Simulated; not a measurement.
# Th2Sb2, PBE: a self-consistent calculation at fixed positions

Program: an electronic-structure code (development build), plane waves with its own PAW datasets. The cell is strained, with displaced atoms. It was generated, and needn't be a real material.

## Input

Lengths are in Å, energies in eV and positions fractional. Keys for the starting density, mixing and convergence are left out.

```yaml
crystal:
  lattice:
    - [-3.198195, 6.371234, 3.196518]
    - [3.202689, 0.000803, 3.199406]
    - [3.212652, 3.197425, -0.009159]
  atoms:
    - { symbol: Th, position: [0.008269, 0.007224, 0.028658] }
    - { symbol: Th, position: [0.508606, 0.48667, 0.999009] }
    - { symbol: Sb, position: [0.233871, 0.713534, 0.525415] }
    - { symbol: Sb, position: [0.770133, 0.244401, 0.461611] }
kpoints:
  mp_grid: { grid: [3, 5, 5], shift: [0.0, 0.0, 0.5] }
magnetization:
  spin_polarized: false
scf:
  occupations: { method: fermi_dirac }
  lower_state_search: "off"
hamiltonian:
  pseudopotentials: { kind: paw }
  xc: pbe
basis:
  ecutwfc: 420
```

## Result

- Free energy: -39439.4932 eV per cell, -9859.8733 eV per atom (its zero depends on the PAW datasets)
- Energy extrapolated to zero smearing: -39439.4381 eV per cell
- Valence electrons: 54
- k-points at the start of the run: 38
- Spin: not polarised

Electrons near each atom are the smooth valence density's integral over a sphere (radii in Å: Th 1.40, Sb 1.40). The spheres may overlap, only waves up to 11 Å⁻¹ are summed, and the values aren't ionic charges.

| Atom | Electrons |
|---|---|
| Th 1 | 8.56 |
| Th 2 | 8.44 |
| Sb 3 | 13.35 |
| Sb 4 | 13.35 |

Long-wave Fourier components of the smooth valence density, as its integral over the cell times exp(-iG·r), in electrons:

| h k l | d, Å | Re | Im |
|---|---|---|---|
| 1 0 0 | 7.379 | 3.11 | -0.02 |
| 0 1 1 | 3.865 | -2.27 | -2.24 |
| 0 1 0 | 3.862 | -2.00 | -1.04 |
| 1 0 1 | 3.860 | 1.75 | -1.03 |
| 0 0 1 | 3.707 | -9.69 | -1.80 |
| 1 1 1 | 3.693 | -10.0 | -4.66 |
| 1 -1 0 | 3.692 | -9.88 | 2.25 |
| 2 0 0 | 3.690 | -9.57 | -0.64 |
| 1 -1 -1 | 3.207 | 26.4 | -3.23 |
| 1 1 0 | 3.203 | 26.7 | 1.89 |
| 2 0 1 | 3.191 | 26.9 | -1.34 |
| 1 0 -1 | 2.947 | -5.44 | 1.00 |
| 2 -1 0 | 2.931 | -2.16 | 0.85 |
| 2 1 1 | 2.930 | -2.30 | -1.46 |

This state isn't known to be the ground state.
